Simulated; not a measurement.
# Y2Mn4, PBE: a self-consistent calculation at fixed positions

Program: an electronic-structure code (development build), plane waves with its own PAW datasets. The cell is a known structure type with other elements put in, at an estimated volume. It was generated, and needn't be a real material.

## Input

Lengths are in Å, energies in eV and positions fractional. Keys for the starting density, mixing and convergence are left out.

```yaml
crystal:
  lattice:
    - [0.0, 3.781484, 3.781484]
    - [3.781484, 0.0, 3.781484]
    - [3.781484, 3.781484, 0.0]
  atoms:
    - { symbol: "Y", position: [0.0, 0.0, 0.0] }
    - { symbol: "Y", position: [0.25, 0.25, 0.25] }
    - { symbol: Mn, position: [0.625, 0.625, 0.625] }
    - { symbol: Mn, position: [0.125, 0.625, 0.625] }
    - { symbol: Mn, position: [0.625, 0.625, 0.125] }
    - { symbol: Mn, position: [0.625, 0.125, 0.625] }
kpoints:
  mp_grid: { grid: [4, 4, 4], shift: [0.0, 0.0, 0.0] }
magnetization:
  spin_polarized: false
scf:
  occupations: { method: fermi_dirac }
  lower_state_search: "off"
hamiltonian:
  pseudopotentials: { kind: paw }
  xc: pbe
basis:
  ecutwfc: 420
```

## Result

- Free energy: -23291.1366 eV per cell, -3881.8561 eV per atom (its zero depends on the PAW datasets)
- Energy extrapolated to zero smearing: -23290.9550 eV per cell
- Valence electrons: 82
- k-points at the start of the run: 8
- Spin: not polarised

Electrons near each atom are the smooth valence density's integral over a sphere (radii in Å: Y 1.40, Mn 1.40). The spheres may overlap, only waves up to 11 Å⁻¹ are summed, and the values aren't ionic charges.

| Atom | Electrons |
|---|---|
| Y 1 | 8.98 |
| Y 2 | 8.98 |
| Mn 3 | 14.43 |
| Mn 4 | 14.43 |
| Mn 5 | 14.43 |
| Mn 6 | 14.43 |

Long-wave Fourier components of the smooth valence density, as its integral over the cell times exp(-iG·r), in electrons:

| h k l | d, Å | Re | Im |
|---|---|---|---|
| 0 0 1 | 4.367 | -10.2 | 10.2 |
| 0 1 0 | 4.367 | -10.2 | 10.2 |
| 1 0 0 | 4.367 | -10.2 | 10.2 |
| 1 1 1 | 4.367 | -10.2 | -10.2 |
| 0 1 -1 | 2.674 | 9.05 | 0.00 |
| 1 0 -1 | 2.674 | 9.05 | 0.00 |
| 1 1 2 | 2.674 | 9.05 | 0.00 |
| 1 -1 0 | 2.674 | 9.05 | 0.00 |
| 1 2 1 | 2.674 | 9.05 | 0.00 |
| 2 1 1 | 2.674 | 9.05 | 0.00 |
| 0 1 2 | 2.280 | 15.5 | 15.5 |
| 0 2 1 | 2.280 | 15.5 | 15.5 |
| 1 0 2 | 2.280 | 15.5 | 15.5 |
| 1 1 -1 | 2.280 | 15.5 | -15.5 |

This state isn't known to be the ground state.
